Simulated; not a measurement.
# Ag4Sm4, r2SCAN +U: a self-consistent calculation at fixed positions

Program: an electronic-structure code (development build), plane waves with its own PAW datasets. The cell is a known structure type with other elements put in, at an estimated volume. It was generated, and needn't be a real material.

## Input

Lengths are in Å, energies in eV and positions fractional. Keys for the starting density, mixing and convergence are left out.

```yaml
crystal:
  lattice:
    - [4.24562182, 0.0, 0.0]
    - [2.1228104, -5.97300688, 0.0]
    - [0.0, 0.0, -9.67751965]
  atoms:
    - { symbol: Ag, position: [0.425, 0.15, 0.0] }
    - { symbol: Ag, position: [0.425, 0.15, 0.5] }
    - { symbol: Ag, position: [0.575, 0.85, 0.25] }
    - { symbol: Ag, position: [0.575, 0.85, 0.75] }
    - { symbol: Sm, position: [0.165, 0.67, 0.0], spin: 5.0 }
    - { symbol: Sm, position: [0.165, 0.67, 0.5], spin: 5.0 }
    - { symbol: Sm, position: [0.835, 0.33, 0.25], spin: 5.0 }
    - { symbol: Sm, position: [0.835, 0.33, 0.75], spin: 5.0 }
kpoints:
  mp_grid: { grid: [5, 3, 2], shift: [0.0, 0.0, 0.5] }
magnetization:
  spin_polarized: true
scf:
  occupations: { method: gaussian, width: 0.067 }
hamiltonian:
  pseudopotentials: { kind: paw }
  xc: r2scan
  hubbard:
    projectors: all-electron-ortho-atomic
    sites: [{ species: Sm, l: f, u: 5.83, j: 0.96 }]
basis:
  ecutwfc: 500
```

## Result

- Free energy: -63451.4531 eV per cell, -7931.4316 eV per atom (its zero depends on the PAW datasets)
- Energy extrapolated to zero smearing: -63451.4467 eV per cell
- Valence electrons: 140
- k-points at the start of the run: 15 (the crystal's symmetry wasn't imposed)
- Spin: collinear
- Total spin moment of the cell: about 1.0 μB

Electrons near each atom are the smooth valence density's integral over a sphere (radii in Å: Ag 1.40, Sm 1.40). The spheres may overlap, only waves up to 11 Å⁻¹ are summed, and the values aren't ionic charges. The spin moments are the program's own, from other spheres that don't overlap.

| Atom | Electrons | Spin moment, μB |
|---|---|---|
| Ag 1 | 18.05 | 0.03 |
| Ag 2 | 18.05 | 0.03 |
| Ag 3 | 18.05 | 0.03 |
| Ag 4 | 18.05 | 0.03 |
| Sm 5 | 13.78 | 0.05 |
| Sm 6 | 13.78 | 0.05 |
| Sm 7 | 13.78 | 0.05 |
| Sm 8 | 13.78 | 0.05 |

Long-wave Fourier components of the smooth valence density, as its integral over the cell times exp(-iG·r), in electrons:

| h k l | d, Å | Re | Im |
|---|---|---|---|
| 0 1 0 | 5.973 | 14.4 | 0.00 |
| 1 0 0 | 4.000 | -31.0 | 0.00 |
| 1 1 0 | 4.000 | -31.0 | 0.00 |
| 0 1 2 | 3.760 | 0.00 | -10.2 |
| 0 1 -2 | 3.760 | 0.00 | -10.2 |
| 1 0 2 | 3.083 | 0.01 | -54.7 |
| 1 0 -2 | 3.083 | -0.01 | -54.7 |
| 1 1 2 | 3.083 | 0.00 | 54.7 |
| 1 1 -2 | 3.083 | 0.00 | 54.7 |
| 0 2 0 | 2.986 | -35.0 | 0.00 |
| 1 -1 0 | 2.904 | -41.9 | 0.00 |
| 1 2 0 | 2.904 | -41.9 | 0.00 |
| 0 2 2 | 2.541 | 0.00 | -66.8 |
| 0 2 -2 | 2.541 | 0.00 | -66.8 |

This state isn't known to be the ground state. An open f shell has many self-consistent states, and a run often ends in a higher one.
